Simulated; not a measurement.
# Rh3O2, a composed functional: a self-consistent calculation at fixed positions

Program: an electronic-structure code (development build), plane waves with its own PAW datasets. The cell is a crystal's, with a point defect. It was generated, and needn't be a real material.

## Input

Lengths are in Å, energies in eV and positions fractional. Keys for the starting density, mixing and convergence are left out.

```yaml
crystal:
  lattice:
    - [-5.081664, 2.532093, 2.544271]
    - [2.538383, 0.000331, 2.539043]
    - [2.542987, 2.540676, -0.004272]
  atoms:
    - { symbol: Rh, position: [0.126384, 0.391486, 0.37299] }
    - { symbol: Rh, position: [0.615413, 0.862954, 0.878864] }
    - { symbol: Rh, position: [0.37576, 0.137765, 0.135042] }
    - { symbol: O, position: [0.993527, 0.002495, 0.995976] }
    - { symbol: O, position: [0.499846, 0.506042, 0.509457] }
kpoints:
  mp_grid: { grid: [2, 4, 4], shift: [0, 0, 0] }
magnetization:
  spin_polarized: false
scf:
  occupations: { method: fermi_dirac }
hamiltonian:
  pseudopotentials: { kind: paw }
  xc: { preset: r2scan0, exx: 0.16 }
basis:
  ecutwfc: 500
```

## Result

The hybrid ran on the mesh above. Its free energy and density were then corrected to a 3×6×6 mesh, by adding the change that an r2SCAN run showed between the two meshes.

- Free energy: -20370.1423 eV per cell, -4074.0285 eV per atom (its zero depends on the PAW datasets)
- Valence electrons: 63
- k-points at the start of the run: 20
- Spin: not polarised

Electrons near each atom are the smooth valence density's integral over a sphere (radii in Å: Rh 1.40, O 0.95). The spheres may overlap, only waves up to 11 Å⁻¹ are summed, and the values aren't ionic charges.

| Atom | Electrons |
|---|---|
| Rh 1 | 16.25 |
| Rh 2 | 16.32 |
| Rh 3 | 16.66 |
| O 4 | 5.54 |
| O 5 | 5.66 |

Long-wave Fourier components of the smooth valence density, as its integral over the cell times exp(-iG·r), in electrons:

| h k l | d, Å | Re | Im |
|---|---|---|---|
| 1 0 0 | 5.864 | -11.2 | -11.0 |
| 0 0 1 | 3.065 | 7.51 | -8.04 |
| 0 1 0 | 3.064 | 5.72 | -6.76 |
| 1 -1 -1 | 3.064 | 9.35 | -7.36 |
| 1 0 -1 | 2.938 | 8.53 | 10.8 |
| 2 0 0 | 2.932 | 9.75 | -10.0 |
| 0 1 1 | 2.932 | 7.43 | 10.2 |
| 1 -1 0 | 2.931 | 8.52 | 10.9 |
| 1 1 0 | 2.541 | -19.6 | 0.53 |
| 2 -1 -1 | 2.541 | -19.6 | -1.85 |
| 1 0 1 | 2.538 | -19.7 | 0.30 |
| 2 0 -1 | 2.335 | -4.99 | 4.55 |
| 1 1 1 | 2.329 | -3.59 | 5.89 |
| 2 -1 0 | 2.329 | -6.42 | 5.87 |

This state isn't known to be the ground state.
